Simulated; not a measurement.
# C2H6, PBE: a self-consistent calculation at fixed positions

Program: an electronic-structure code (development build), plane waves with its own PAW datasets. The system is an isolated atom, molecule or cluster in a periodic box.

## Input

Lengths are in Å, energies in eV and positions fractional. Keys for the starting density, mixing and convergence are left out.

```yaml
crystal:
  lattice:
    - [12.923092, 0.0, 0.0]
    - [0.0, 11.924561, 0.0]
    - [0.0, 0.0, 12.498725]
  atoms:
    - { symbol: C, position: [0.553171551, 0.503801165, 0.528268432] }
    - { symbol: C, position: [0.451585173, 0.502001884, 0.467687614] }
    - { symbol: H, position: [0.611666342, 0.538216845, 0.475605685] }
    - { symbol: H, position: [0.544493377, 0.556326286, 0.598481344] }
    - { symbol: H, position: [0.572979609, 0.42085168, 0.550482727] }
    - { symbol: H, position: [0.388333658, 0.470454956, 0.519331853] }
    - { symbol: H, position: [0.429864311, 0.57914832, 0.436934241] }
    - { symbol: H, position: [0.459278115, 0.435203959, 0.401518656] }
kpoints:
  mp_grid: { grid: [1, 1, 1], shift: [0.0, 0.0, 0.0] }
magnetization:
  spin_polarized: false
scf:
  occupations: { method: fixed }
  lower_state_search: "off"
hamiltonian:
  pseudopotentials: { kind: paw }
  xc: pbe
basis:
  ecutwfc: 420
```

## Result

- Free energy: -598.6628 eV per cell, -74.8329 eV per atom (its zero depends on the PAW datasets)
- Valence electrons: 14
- k-points at the start of the run: 1
- Spin: not polarised

Electrons near each atom are the smooth valence density's integral over a sphere (radii in Å: C 1.06, H 0.66). The spheres may overlap, only waves up to 11 Å⁻¹ are summed, and the values aren't ionic charges.

| Atom | Electrons |
|---|---|
| C 1 | 4.70 |
| C 2 | 4.62 |
| H 3 | 0.89 |
| H 4 | 0.89 |
| H 5 | 0.92 |
| H 6 | 0.86 |
| H 7 | 0.95 |
| H 8 | 0.81 |

Long-wave Fourier components of the smooth valence density, as its integral over the cell times exp(-iG·r), in electrons:

| h k l | d, Å | Re | Im |
|---|---|---|---|
| 1 0 0 | 12.923 | -12.5 | 0.15 |
| 0 0 1 | 12.499 | -13.0 | -0.20 |
| 0 1 0 | 11.925 | -13.2 | 0.14 |
| 1 0 1 | 8.984 | 10.7 | 0.04 |
| 1 0 -1 | 8.984 | 12.4 | -0.34 |
| 1 1 0 | 8.764 | 11.7 | -0.26 |
| 1 -1 0 | 8.764 | 11.8 | -0.01 |
| 0 1 1 | 8.628 | 12.2 | 0.04 |
| 0 1 -1 | 8.628 | 12.3 | -0.31 |
| 1 1 1 | 7.176 | -9.97 | 0.08 |
| 1 1 -1 | 7.176 | -11.7 | 0.43 |
| 1 -1 1 | 7.176 | -10.2 | -0.13 |
| 1 -1 -1 | 7.176 | -11.7 | 0.18 |
| 2 0 0 | 6.462 | 8.71 | -0.23 |

This state isn't known to be the ground state.
